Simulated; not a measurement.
# Ni4Ti2Ga2Ag2As2Se4, a composed functional +U: a self-consistent calculation at fixed positions

Program: an electronic-structure code (development build), plane waves with its own PAW datasets. The cell is a stack of two films. It was generated, and needn't be a real material.

## Input

Lengths are in Å, energies in eV and positions fractional. Keys for the starting density, mixing and convergence are left out.

```yaml
crystal:
  lattice:
    - [4.159108, -0.084396, -0.073998]
    - [-2.006465, -3.444657, -0.056856]
    - [-0.383376, 0.56148, 21.894488]
  atoms:
    - { symbol: Ni, position: [0.609929, 0.417382, 0.154637] }
    - { symbol: Ni, position: [0.305253, 0.768006, 0.324236] }
    - { symbol: Ni, position: [0.275205, 0.732637, 0.065279] }
    - { symbol: Ni, position: [0.958885, 0.070587, 0.242335] }
    - { symbol: Ti, position: [0.641437, 0.429222, 0.020518] }
    - { symbol: Ti, position: [0.26811, 0.748614, 0.19093] }
    - { symbol: Ga, position: [0.919388, 0.066347, 0.104365] }
    - { symbol: Ga, position: [0.637844, 0.407258, 0.282954] }
    - { symbol: Ag, position: [0.934484, 0.827962, 0.491191] }
    - { symbol: Ag, position: [0.613336, 0.161063, 0.79969] }
    - { symbol: As, position: [0.264088, 0.481879, 0.646696] }
    - { symbol: As, position: [0.949425, 0.815693, 0.94536] }
    - { symbol: Se, position: [0.599316, 0.143528, 0.581623] }
    - { symbol: Se, position: [0.287433, 0.540995, 0.881996] }
    - { symbol: Se, position: [0.297095, 0.51977, 0.402966] }
    - { symbol: Se, position: [0.940581, 0.83735, 0.707057] }
kpoints:
  mp_grid: { grid: [5, 5, 1], shift: [0.0, 0.5, 0.0] }
magnetization:
  spin_polarized: false
scf:
  occupations: { method: gaussian, width: 0.0159 }
  lower_state_search: "off"
hamiltonian:
  pseudopotentials: { kind: paw }
  xc: { exchange: { rpbe: 0.56, b88: 0.44 }, correlation: lyp }
  hubbard:
    projectors: all-electron-ortho-atomic
    sites:
      - { species: Ni, l: d, u_eff: 3.96 }
      - { species: Ti, l: d, u_eff: 1.27 }
basis:
  ecutwfc: 420
```

## Result

- Free energy: -82805.3326 eV per cell, -5175.3333 eV per atom (its zero depends on the PAW datasets)
- Energy extrapolated to zero smearing: -82805.3322 eV per cell
- Valence electrons: 254
- k-points at the start of the run: 13
- Spin: not polarised

Electrons near each atom are the smooth valence density's integral over a sphere (radii in Å: Ni 1.38, Ti 1.40, Ga 1.40, Ag 1.40, As 1.40, Se 1.40). The spheres may overlap, only waves up to 11 Å⁻¹ are summed, and the values aren't ionic charges.

| Atom | Electrons |
|---|---|
| Ni 1 | 17.83 |
| Ni 2 | 18.02 |
| Ni 3 | 17.85 |
| Ni 4 | 17.73 |
| Ti 5 | 10.95 |
| Ti 6 | 10.90 |
| Ga 7 | 12.24 |
| Ga 8 | 12.11 |
| Ag 9 | 17.80 |
| Ag 10 | 17.85 |
| As 11 | 13.74 |
| As 12 | 14.12 |
| Se 13 | 14.91 |
| Se 14 | 14.89 |
| Se 15 | 15.18 |
| Se 16 | 14.93 |

Eigenvalues of the Hubbard occupation matrices (for one spin):

- Ni 1 3d: 0.88 0.89 0.90 0.92 0.92
- Ni 2 3d: 0.82 0.89 0.91 0.94 0.95
- Ni 3 3d: 0.88 0.89 0.90 0.92 0.93
- Ni 4 3d: 0.88 0.89 0.90 0.91 0.93
- Ti 5 3d: 0.19 0.20 0.28 0.32 0.44
- Ti 6 3d: 0.16 0.17 0.33 0.37 0.39

Long-wave Fourier components of the smooth valence density, as its integral over the cell times exp(-iG·r), in electrons:

| h k l | d, Å | Re | Im |
|---|---|---|---|
| 0 0 1 | 21.862 | 15.6 | -30.4 |
| 0 0 2 | 10.931 | -15.9 | -17.7 |
| 0 0 3 | 7.287 | -0.46 | 4.76 |
| 0 0 4 | 5.465 | -5.99 | -8.02 |
| 0 0 5 | 4.372 | -15.9 | -12.0 |
| 0 0 6 | 3.644 | -2.45 | 7.15 |
| 1 0 0 | 3.632 | -1.23 | -9.05 |
| 1 0 -1 | 3.616 | 8.29 | 3.55 |
| 1 0 1 | 3.551 | -12.4 | 5.67 |
| 1 -1 0 | 3.507 | -4.05 | -2.93 |
| 1 0 -2 | 3.506 | -10.3 | -0.94 |
| 0 1 0 | 3.481 | -8.07 | 25.4 |
| 0 1 -1 | 3.466 | -16.6 | -7.36 |
| 1 -1 -1 | 3.464 | -6.24 | -5.80 |

This state isn't known to be the ground state.
